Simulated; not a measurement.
# Pb2I2F2, PBE with spin-orbit coupling: a self-consistent calculation at fixed positions

Program: an electronic-structure code (development build), plane waves with its own PAW datasets. The cell is strained, with displaced atoms. It was generated, and needn't be a real material.

## Input

Lengths are in Å, energies in eV and positions fractional. Keys for the starting density, mixing and convergence are left out.

```yaml
crystal:
  lattice:
    - [4.311319, -0.038327, 0.051748]
    - [-0.038327, 4.411865, 0.019138]
    - [0.107467, 0.039744, 8.994632]
  atoms:
    - { symbol: Pb, position: [0.26429, 0.248685, 0.162033] }
    - { symbol: Pb, position: [0.764358, 0.733045, 0.836426] }
    - { symbol: I, position: [0.252459, 0.252827, 0.663747] }
    - { symbol: I, position: [0.759583, 0.743644, 0.335519] }
    - { symbol: F, position: [0.736547, 0.245588, 0.006523] }
    - { symbol: F, position: [0.235425, 0.750947, 0.99659] }
kpoints:
  mp_grid: { grid: [4, 4, 2], shift: [0.0, 0.0, 0.5] }
magnetization:
  noncollinear: true
  spin_orbit: true
scf:
  occupations: { method: fermi_dirac }
hamiltonian:
  pseudopotentials: { kind: paw_fr }
  xc: pbe
basis:
  ecutwfc: 420
```

## Result

- Free energy: -40541.6049 eV per cell, -6756.9342 eV per atom (its zero depends on the PAW datasets)
- Energy extrapolated to zero smearing: -40541.6049 eV per cell
- Valence electrons: 76
- k-points at the start of the run: 16
- Spin: spinor wavefunctions, with every site's spin moment under 0.01 μB

Electrons near each atom are the smooth valence density's integral over a sphere (radii in Å: Pb 1.40, I 1.40, F 0.96). The spheres may overlap, only waves up to 11 Å⁻¹ are summed, and the values aren't ionic charges.

| Atom | Electrons |
|---|---|
| Pb 1 | 11.74 |
| Pb 2 | 11.73 |
| I 3 | 15.07 |
| I 4 | 15.07 |
| F 5 | 6.65 |
| F 6 | 6.64 |

Long-wave Fourier components of the smooth valence density, as its integral over the cell times exp(-iG·r), in electrons:

| h k l | d, Å | Re | Im |
|---|---|---|---|
| 0 0 1 | 8.992 | 10.6 | -0.12 |
| 0 0 2 | 4.496 | -9.11 | -0.39 |
| 0 1 0 | 4.411 | -1.52 | -0.06 |
| 1 0 0 | 4.310 | 0.64 | -0.02 |
| 0 1 1 | 3.975 | 5.11 | -0.73 |
| 0 1 -1 | 3.946 | -4.88 | 0.63 |
| 1 0 1 | 3.924 | 5.51 | 0.62 |
| 1 0 -1 | 3.851 | -5.95 | -0.65 |
| 0 1 2 | 3.163 | -32.3 | -1.17 |
| 1 0 2 | 3.149 | -31.8 | 1.76 |
| 0 1 -2 | 3.135 | 33.8 | 0.82 |
| 1 -1 0 | 3.110 | 24.8 | -4.11 |
| 1 0 -2 | 3.075 | 30.7 | -2.14 |
| 1 1 0 | 3.056 | -24.5 | 2.13 |

This state isn't known to be the ground state.
